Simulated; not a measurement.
# F6SiBa, BLYP: a self-consistent calculation at fixed positions

Program: an electronic-structure code (development build), plane waves with its own PAW datasets. The cell is strained, with displaced atoms. It was generated, and needn't be a real material.

## Input

Lengths are in Å, energies in eV and positions fractional. Keys for the starting density, mixing and convergence are left out.

```yaml
crystal:
  lattice:
    - [3.710729, 2.121108, 2.383835]
    - [-3.710582, 2.102375, 2.400234]
    - [-0.01615, -4.243365, 2.409689]
  atoms:
    - { symbol: F, position: [0.248967, 0.930334, 0.260713] }
    - { symbol: F, position: [0.265346, 0.253007, 0.888875] }
    - { symbol: F, position: [0.888274, 0.283764, 0.267417] }
    - { symbol: F, position: [0.741266, 0.098219, 0.717164] }
    - { symbol: F, position: [0.087358, 0.742702, 0.731395] }
    - { symbol: F, position: [0.761293, 0.776029, 0.098754] }
    - { symbol: Si, position: [0.991474, 0.020757, 0.977556] }
    - { symbol: Ba, position: [0.502601, 0.520623, 0.510939] }
kpoints:
  mp_grid: { grid: [4, 4, 4], shift: [0.5, 0.0, 0.5] }
magnetization:
  spin_polarized: false
scf:
  occupations: { method: fermi_dirac }
  lower_state_search: "off"
hamiltonian:
  pseudopotentials: { kind: paw }
  xc: blyp
basis:
  ecutwfc: 420
```

## Result

- Free energy: -11483.3467 eV per cell, -1435.4183 eV per atom (its zero depends on the PAW datasets)
- Energy extrapolated to zero smearing: -11483.3467 eV per cell
- Valence electrons: 56
- k-points at the start of the run: 32
- Spin: not polarised

Electrons near each atom are the smooth valence density's integral over a sphere (radii in Å: F 0.96, Si 1.40, Ba 1.40). The spheres may overlap, only waves up to 11 Å⁻¹ are summed, and the values aren't ionic charges.

| Atom | Electrons |
|---|---|
| F 1 | 6.72 |
| F 2 | 6.75 |
| F 3 | 6.70 |
| F 4 | 6.75 |
| F 5 | 6.73 |
| F 6 | 6.77 |
| Si 7 | 5.42 |
| Ba 8 | 7.29 |

Long-wave Fourier components of the smooth valence density, as the integral over the cell of the density times exp(-iG·r), in electrons:

| h k l | d, Å | Re | Im |
|---|---|---|---|
| 0 1 0 | 4.782 | 6.28 | -0.38 |
| 0 0 1 | 4.776 | 2.81 | 0.89 |
| 1 0 0 | 4.775 | 5.85 | 0.99 |
| 1 -1 0 | 3.711 | 3.51 | -1.25 |
| 1 0 -1 | 3.687 | 2.37 | 0.02 |
| 0 1 -1 | 3.671 | 3.99 | 0.42 |
| 0 1 1 | 3.147 | 5.44 | -0.35 |
| 1 0 1 | 3.134 | 5.77 | -1.09 |
| 1 1 0 | 3.123 | 4.23 | 0.98 |
| 1 -1 -1 | 2.940 | 8.39 | -1.46 |
| 1 -1 1 | 2.921 | 6.75 | 0.38 |
| 1 1 -1 | 2.901 | 6.13 | 0.82 |
| 1 1 1 | 2.398 | -26.4 | 1.39 |
| 0 2 0 | 2.391 | -11.3 | 1.78 |

This state isn't known to be the ground state.
